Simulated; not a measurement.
# Zr8In4, PBE: a self-consistent calculation at fixed positions

Program: an electronic-structure code (development build), plane waves with its own PAW datasets. The cell is a known structure type with other elements put in, then strained and with its atoms displaced. It was generated, and needn't be a real material.

## Input

Lengths are in Å, energies in eV and positions fractional. Keys for the starting density, mixing and convergence are left out.

```yaml
crystal:
  lattice:
    - [6.764964, -0.112576, 0.086708]
    - [-0.083117, 4.862286, 0.000309]
    - [0.119067, 0.000574, 9.450093]
  atoms:
    - { symbol: Zr, position: [0.038617, 0.238999, 0.754798] }
    - { symbol: Zr, position: [0.46535, 0.738414, 0.191979] }
    - { symbol: Zr, position: [0.533024, 0.275304, 0.78826] }
    - { symbol: Zr, position: [0.969876, 0.751422, 0.288039] }
    - { symbol: In, position: [0.183866, 0.25909, 0.407829] }
    - { symbol: In, position: [0.286673, 0.701504, 0.906165] }
    - { symbol: In, position: [0.683766, 0.248634, 0.08419] }
    - { symbol: In, position: [0.709417, 0.72066, 0.609108] }
    - { symbol: Zr, position: [0.138328, 0.29646, 0.120109] }
    - { symbol: Zr, position: [0.296773, 0.754, 0.554686] }
    - { symbol: Zr, position: [0.722892, 0.245089, 0.438609] }
    - { symbol: Zr, position: [0.834809, 0.729666, 0.943273] }
kpoints:
  mp_grid: { grid: [3, 4, 2], shift: [0.5, 0.0, 0.5] }
magnetization:
  spin_polarized: false
scf:
  occupations: { method: fermi_dirac }
  lower_state_search: "off"
hamiltonian:
  pseudopotentials: { kind: paw }
  xc: pbe
basis:
  ecutwfc: 420
```

## Result

- Free energy: -55860.8106 eV per cell, -4655.0675 eV per atom (its zero depends on the PAW datasets)
- Energy extrapolated to zero smearing: -55860.5196 eV per cell
- Valence electrons: 148
- k-points at the start of the run: 12
- Spin: not polarised

Electrons near each atom are the smooth valence density's integral over a sphere (radii in Å: Zr 1.40, In 1.40). The spheres may overlap, only waves up to 11 Å⁻¹ are summed, and the values aren't ionic charges.

| Atom | Electrons |
|---|---|
| Zr 1 | 9.81 |
| Zr 2 | 9.86 |
| Zr 3 | 9.86 |
| Zr 4 | 9.96 |
| In 5 | 11.69 |
| In 6 | 11.59 |
| In 7 | 11.64 |
| In 8 | 11.63 |
| Zr 9 | 10.00 |
| Zr 10 | 9.86 |
| Zr 11 | 9.85 |
| Zr 12 | 9.92 |

Long-wave Fourier components of the smooth valence density, as its integral over the cell times exp(-iG·r), in electrons:

| h k l | d, Å | Re | Im |
|---|---|---|---|
| 0 0 1 | 9.448 | 3.09 | -1.76 |
| 1 0 0 | 6.760 | 1.60 | 0.58 |
| 1 0 1 | 5.565 | -4.04 | -4.95 |
| 1 0 -1 | 5.433 | 0.49 | 7.85 |
| 0 1 0 | 4.860 | -10.2 | -0.22 |
| 0 0 2 | 4.724 | 4.47 | 0.14 |
| 0 1 1 | 4.323 | -8.08 | -0.85 |
| 0 1 -1 | 4.321 | -0.39 | 2.12 |
| 1 -1 0 | 4.011 | -1.37 | 8.43 |
| 1 0 2 | 3.919 | 6.92 | 14.6 |
| 1 1 0 | 3.885 | 3.49 | -3.70 |
| 1 0 -2 | 3.827 | -12.7 | -6.65 |
| 1 -1 1 | 3.711 | -4.08 | 1.31 |
| 1 -1 -1 | 3.673 | -8.42 | -3.28 |

This state isn't known to be the ground state.
